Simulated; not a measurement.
# O12V4B4, PBE: a self-consistent calculation at fixed positions

Program: an electronic-structure code (development build), plane waves with its own PAW datasets. The cell is a slab in vacuum. It was generated, and needn't be a real material.

## Input

Lengths are in Å, energies in eV and positions fractional. Keys for the starting density, mixing and convergence are left out.

```yaml
crystal:
  lattice:
    - [5.495774, 0.0, 0.0]
    - [1.861057, -4.188893, 0.0]
    - [0.0, 0.0, 14.70726]
  atoms:
    - { symbol: O, position: [0.694748, 0.327806, 0.081269] }
    - { symbol: O, position: [0.46995, 0.95685, 0.336587] }
    - { symbol: O, position: [0.544319, 0.422518, 0.225594] }
    - { symbol: O, position: [0.327986, 0.998276, 0.486597] }
    - { symbol: O, position: [0.636299, 0.823737, 0.153245] }
    - { symbol: O, position: [0.406719, 0.43551, 0.411128] }
    - { symbol: O, position: [0.163861, 0.38702, 0.109263] }
    - { symbol: O, position: [0.921078, 0.013533, 0.359388] }
    - { symbol: O, position: [0.082453, 0.94004, 0.202907] }
    - { symbol: O, position: [0.844601, 0.551628, 0.464285] }
    - { symbol: O, position: [0.217377, 0.901758, 0.0282] }
    - { symbol: O, position: [0.995759, 0.527208, 0.27987] }
    - { symbol: V, position: [0.917991, 0.867049, 0.083988] }
    - { symbol: V, position: [0.696584, 0.476284, 0.346249] }
    - { symbol: V, position: [0.316598, 0.181406, 0.221832] }
    - { symbol: V, position: [0.085572, 0.784348, 0.478617] }
    - { symbol: B, position: [0.628217, 0.505774, 0.154508] }
    - { symbol: B, position: [0.399291, 0.130872, 0.416798] }
    - { symbol: B, position: [0.248541, 0.20651, 0.023329] }
    - { symbol: B, position: [0.986406, 0.824846, 0.279494] }
kpoints:
  mp_grid: { grid: [4, 4, 1], shift: [0.0, 0.0, 0.0] }
magnetization:
  spin_polarized: false
scf:
  occupations: { method: fermi_dirac }
  lower_state_search: "off"
hamiltonian:
  pseudopotentials: { kind: paw }
  xc: pbe
basis:
  ecutwfc: 420
```

## Result

- Free energy: -19087.9123 eV per cell, -954.3956 eV per atom (its zero depends on the PAW datasets)
- Energy extrapolated to zero smearing: -19087.5381 eV per cell
- Valence electrons: 136
- k-points at the start of the run: 10
- Spin: not polarised

Electrons near each atom are the smooth valence density's integral over a sphere (radii in Å: O 0.95, V 1.40, B 1.15). The spheres may overlap, only waves up to 11 Å⁻¹ are summed, and the values aren't ionic charges.

| Atom | Electrons |
|---|---|
| O 1 | 5.90 |
| O 2 | 5.91 |
| O 3 | 6.04 |
| O 4 | 5.87 |
| O 5 | 5.83 |
| O 6 | 5.86 |
| O 7 | 5.81 |
| O 8 | 5.86 |
| O 9 | 5.84 |
| O 10 | 5.54 |
| O 11 | 5.72 |
| O 12 | 5.95 |
| V 13 | 12.63 |
| V 14 | 12.82 |
| V 15 | 12.80 |
| V 16 | 12.17 |
| B 17 | 5.81 |
| B 18 | 5.31 |
| B 19 | 3.42 |
| B 20 | 5.08 |

Long-wave Fourier components of the smooth valence density, as the integral over the cell of the density times exp(-iG·r), in electrons:

| h k l | d, Å | Re | Im |
|---|---|---|---|
| 0 0 1 | 14.707 | -8.13 | -82.5 |
| 0 0 2 | 7.354 | 3.97 | -1.43 |
| 1 0 0 | 5.022 | 8.18 | -5.14 |
| 0 0 3 | 4.902 | -9.48 | -24.3 |
| 1 0 1 | 4.753 | 4.94 | 2.47 |
| 1 0 -1 | 4.753 | 0.50 | 0.22 |
| 0 1 0 | 4.189 | 4.61 | 5.68 |
| 1 1 0 | 4.151 | 2.49 | 1.29 |
| 1 0 2 | 4.147 | 9.03 | -12.6 |
| 1 0 -2 | 4.147 | 17.0 | 0.75 |
| 0 1 1 | 4.029 | 3.93 | -4.96 |
| 0 1 -1 | 4.029 | 11.7 | -7.45 |
| 1 1 1 | 3.995 | -0.18 | 6.92 |
| 1 1 -1 | 3.995 | -0.36 | 2.13 |

This state isn't known to be the ground state.
